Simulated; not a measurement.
# O6F2K6C2, PBE: a self-consistent calculation at fixed positions

Program: an electronic-structure code (development build), plane waves with its own PAW datasets. The cell is strained, with displaced atoms. It was generated, and needn't be a real material.

## Input

Lengths are in Å, energies in eV and positions fractional. Keys for the starting density, mixing and convergence are left out.

```yaml
crystal:
  lattice:
    - [3.780377, 2.200363, 5.471261]
    - [-3.745058, 2.159598, 5.463262]
    - [-0.017644, -4.240158, 5.420309]
  atoms:
    - { symbol: O, position: [0.922922, 0.747925, 0.575588] }
    - { symbol: O, position: [0.572382, 0.928599, 0.74355] }
    - { symbol: O, position: [0.750319, 0.565405, 0.925653] }
    - { symbol: O, position: [0.07828, 0.247566, 0.425394] }
    - { symbol: O, position: [0.421323, 0.073101, 0.246621] }
    - { symbol: O, position: [0.2558, 0.420172, 0.074355] }
    - { symbol: F, position: [0.998895, 0.998667, 0.002674] }
    - { symbol: F, position: [0.503406, 0.496646, 0.496645] }
    - { symbol: K, position: [0.314833, 0.753954, 0.185677] }
    - { symbol: K, position: [0.176831, 0.316608, 0.758499] }
    - { symbol: K, position: [0.75152, 0.179941, 0.31931] }
    - { symbol: K, position: [0.676818, 0.248261, 0.819015] }
    - { symbol: K, position: [0.81527, 0.683006, 0.254703] }
    - { symbol: K, position: [0.248832, 0.822187, 0.685469] }
    - { symbol: C, position: [0.750124, 0.752042, 0.742231] }
    - { symbol: C, position: [0.245505, 0.248044, 0.248953] }
kpoints:
  mp_grid: { grid: [3, 3, 3], shift: [0.5, 0.5, 0.0] }
magnetization:
  spin_polarized: false
scf:
  occupations: { method: fermi_dirac }
  lower_state_search: "off"
hamiltonian:
  pseudopotentials: { kind: paw }
  xc: pbe
basis:
  ecutwfc: 420
```

## Result

- Free energy: -14761.4065 eV per cell, -922.5879 eV per atom (its zero depends on the PAW datasets)
- Energy extrapolated to zero smearing: -14761.4065 eV per cell
- Valence electrons: 112
- k-points at the start of the run: 14
- Spin: not polarised

Electrons near each atom are the smooth valence density's integral over a sphere (radii in Å: O 0.95, F 0.96, K 1.40, C 1.06). The spheres may overlap, only waves up to 11 Å⁻¹ are summed, and the values aren't ionic charges.

| Atom | Electrons |
|---|---|
| O 1 | 5.96 |
| O 2 | 5.87 |
| O 3 | 5.82 |
| O 4 | 5.94 |
| O 5 | 5.90 |
| O 6 | 5.95 |
| F 7 | 6.71 |
| F 8 | 6.71 |
| K 9 | 7.87 |
| K 10 | 7.87 |
| K 11 | 7.88 |
| K 12 | 7.87 |
| K 13 | 7.87 |
| K 14 | 7.87 |
| C 15 | 5.59 |
| C 16 | 5.88 |

Long-wave Fourier components of the smooth valence density, as the integral over the cell of the density times exp(-iG·r), in electrons:

| h k l | d, Å | Re | Im |
|---|---|---|---|
| 1 0 0 | 6.078 | -0.08 | -0.04 |
| 0 1 0 | 6.021 | 0.74 | -0.68 |
| 0 0 1 | 5.946 | -0.02 | -0.25 |
| 1 1 1 | 5.451 | 0.16 | -0.14 |
| 1 1 0 | 5.085 | -2.49 | -0.57 |
| 0 1 1 | 5.077 | -2.29 | -1.12 |
| 1 0 1 | 5.056 | -2.50 | -0.94 |
| 1 -1 0 | 3.763 | 6.40 | -0.99 |
| 1 0 -1 | 3.738 | 6.42 | -0.86 |
| 0 1 -1 | 3.703 | 5.66 | -0.78 |
| 2 1 1 | 3.479 | 26.8 | -0.02 |
| 1 2 1 | 3.464 | 25.6 | 1.59 |
| 1 1 2 | 3.426 | 25.7 | 1.19 |
| 1 -1 -1 | 3.193 | -0.29 | 0.65 |

This state isn't known to be the ground state.
